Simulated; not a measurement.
# N2Te2Ce2, PBE: a self-consistent calculation at fixed positions

Program: an electronic-structure code (development build), plane waves with its own PAW datasets. The cell is a known structure type with other elements put in, at an estimated volume. It was generated, and needn't be a real material.

## Input

Lengths are in Å, energies in eV and positions fractional. Keys for the starting density, mixing and convergence are left out.

```yaml
crystal:
  lattice:
    - [4.1282994, 0.0, 0.0]
    - [0.0, 4.1282994, 0.0]
    - [0.0, 0.0, 8.00337432]
  atoms:
    - { symbol: "N", position: [0.0, 0.0, 0.0] }
    - { symbol: "N", position: [0.5, 0.5, 0.0] }
    - { symbol: Te, position: [0.5, 0.0, 0.624] }
    - { symbol: Te, position: [0.0, 0.5, 0.376] }
    - { symbol: Ce, position: [0.5, 0.0, 0.165], spin: 1.0 }
    - { symbol: Ce, position: [0.0, 0.5, 0.835], spin: -1.0 }
kpoints:
  mp_grid: { grid: [4, 4, 3], shift: [0.0, 0.0, 0.5] }
magnetization:
  spin_polarized: true
scf:
  occupations: { method: fermi_dirac, width: 0.1478 }
hamiltonian:
  pseudopotentials: { kind: paw }
  xc: pbe
basis:
  ecutwfc: 420
```

## Result

- Free energy: -27885.3873 eV per cell, -4647.5646 eV per atom (its zero depends on the PAW datasets)
- Energy extrapolated to zero smearing: -27885.1927 eV per cell
- Valence electrons: 66
- k-points at the start of the run: 12
- Spin: collinear, with every site's spin moment under 0.01 μB

Electrons near each atom are the smooth valence density's integral over a sphere (radii in Å: N 1.02, Te 1.40, Ce 1.40). The spheres may overlap, only waves up to 11 Å⁻¹ are summed, and the values aren't ionic charges.

| Atom | Electrons |
|---|---|
| N 1 | 4.67 |
| N 2 | 4.67 |
| Te 3 | 14.03 |
| Te 4 | 14.03 |
| Ce 5 | 9.32 |
| Ce 6 | 9.32 |

Long-wave Fourier components of the smooth valence density, as its integral over the cell times exp(-iG·r), in electrons:

| h k l | d, Å | Re | Im |
|---|---|---|---|
| 0 0 1 | 8.003 | -0.77 | 0.00 |
| 0 0 2 | 4.002 | 2.16 | 0.00 |
| 0 1 1 | 3.669 | 0.00 | 4.96 |
| 0 1 -1 | 3.669 | 0.00 | -4.96 |
| 1 0 1 | 3.669 | 0.00 | -4.96 |
| 1 0 -1 | 3.669 | 0.00 | 4.96 |
| 1 1 0 | 2.919 | -20.1 | 0.00 |
| 1 -1 0 | 2.919 | -20.1 | 0.00 |
| 0 1 2 | 2.873 | 0.00 | -25.4 |
| 0 1 -2 | 2.873 | 0.00 | 25.4 |
| 1 0 2 | 2.873 | 0.00 | 25.4 |
| 1 0 -2 | 2.873 | 0.00 | -25.4 |
| 1 1 1 | 2.742 | 14.7 | 0.00 |
| 1 1 -1 | 2.742 | 14.7 | 0.00 |

This state isn't known to be the ground state. An open f shell has many self-consistent states, and a run often ends in a higher one.
